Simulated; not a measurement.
# Cu5Zr, a composed functional: a self-consistent calculation at fixed positions

Program: an electronic-structure code (development build), plane waves with its own PAW datasets. The cell matches entry 1524372 of the Crystallography Open Database, at 1.004 times its volume per atom.

## Input

Lengths are in Å, energies in eV and positions fractional. Keys for the starting density, mixing and convergence are left out.

```yaml
crystal:
  lattice:
    - [0.0, 3.439203, 3.439203]
    - [3.439203, 0.0, 3.439203]
    - [3.439203, 3.439203, 0.0]
  atoms:
    - { symbol: Cu, position: [0.25, 0.25, 0.25], spin: 1.0 }
    - { symbol: Cu, position: [0.625, 0.625, 0.625], spin: -1.0 }
    - { symbol: Cu, position: [0.125, 0.625, 0.625], spin: 1.0 }
    - { symbol: Cu, position: [0.625, 0.625, 0.125], spin: -1.0 }
    - { symbol: Cu, position: [0.625, 0.125, 0.625], spin: 1.0 }
    - { symbol: Zr, position: [0.0, 0.0, 0.0], spin: 0.0 }
kpoints:
  mp_grid: { grid: [3, 3, 3], shift: [0, 0, 0] }
magnetization:
  spin_polarized: true
scf:
  occupations: { method: methfessel_paxton, width: 0.2781 }
hamiltonian:
  pseudopotentials: { kind: paw }
  xc:
    exchange: pbe
    correlation: pbe
    exx: { coeff: 0.302, omega: 0.292 }
basis:
  ecutwfc: 420
```

## Result

The hybrid ran on the mesh above. Its free energy and density were then corrected to a 5×5×5 mesh, by adding the change that a PBE run showed between the two meshes.

- Free energy: -37306.9341 eV per cell, -6217.8223 eV per atom (its zero depends on the PAW datasets)
- Valence electrons: 107
- k-points at the start of the run: 8
- Spin: collinear, with every site's spin moment under 0.01 μB

Electrons near each atom are the smooth valence density's integral over a sphere (radii in Å: Cu 1.40, Zr 1.40). The spheres may overlap, only waves up to 11 Å⁻¹ are summed, and the values aren't ionic charges.

| Atom | Electrons |
|---|---|
| Cu 1 | 18.41 |
| Cu 2 | 18.99 |
| Cu 3 | 18.99 |
| Cu 4 | 18.99 |
| Cu 5 | 18.99 |
| Zr 6 | 9.78 |

Long-wave Fourier components of the smooth valence density, as its integral over the cell times exp(-iG·r), in electrons:

| h k l | d, Å | Re | Im |
|---|---|---|---|
| 0 1 0 | 3.971 | -15.3 | 6.70 |
| 1 0 0 | 3.971 | -15.3 | 6.70 |
| 1 1 1 | 3.971 | -15.3 | -6.70 |
| 0 0 1 | 3.971 | -15.3 | 6.70 |
| 0 1 1 | 3.439 | -8.77 | 0.00 |
| 1 0 1 | 3.439 | -8.77 | 0.00 |
| 1 1 0 | 3.439 | -8.77 | 0.00 |
| 1 1 2 | 2.432 | 17.4 | 0.00 |
| 1 2 1 | 2.432 | 17.4 | 0.00 |
| 1 -1 0 | 2.432 | 17.4 | 0.00 |
| 2 1 1 | 2.432 | 17.4 | 0.00 |
| 0 1 -1 | 2.432 | 17.4 | 0.00 |
| 1 0 -1 | 2.432 | 17.4 | 0.00 |
| 0 2 1 | 2.074 | 20.0 | 28.3 |

This state isn't known to be the ground state.
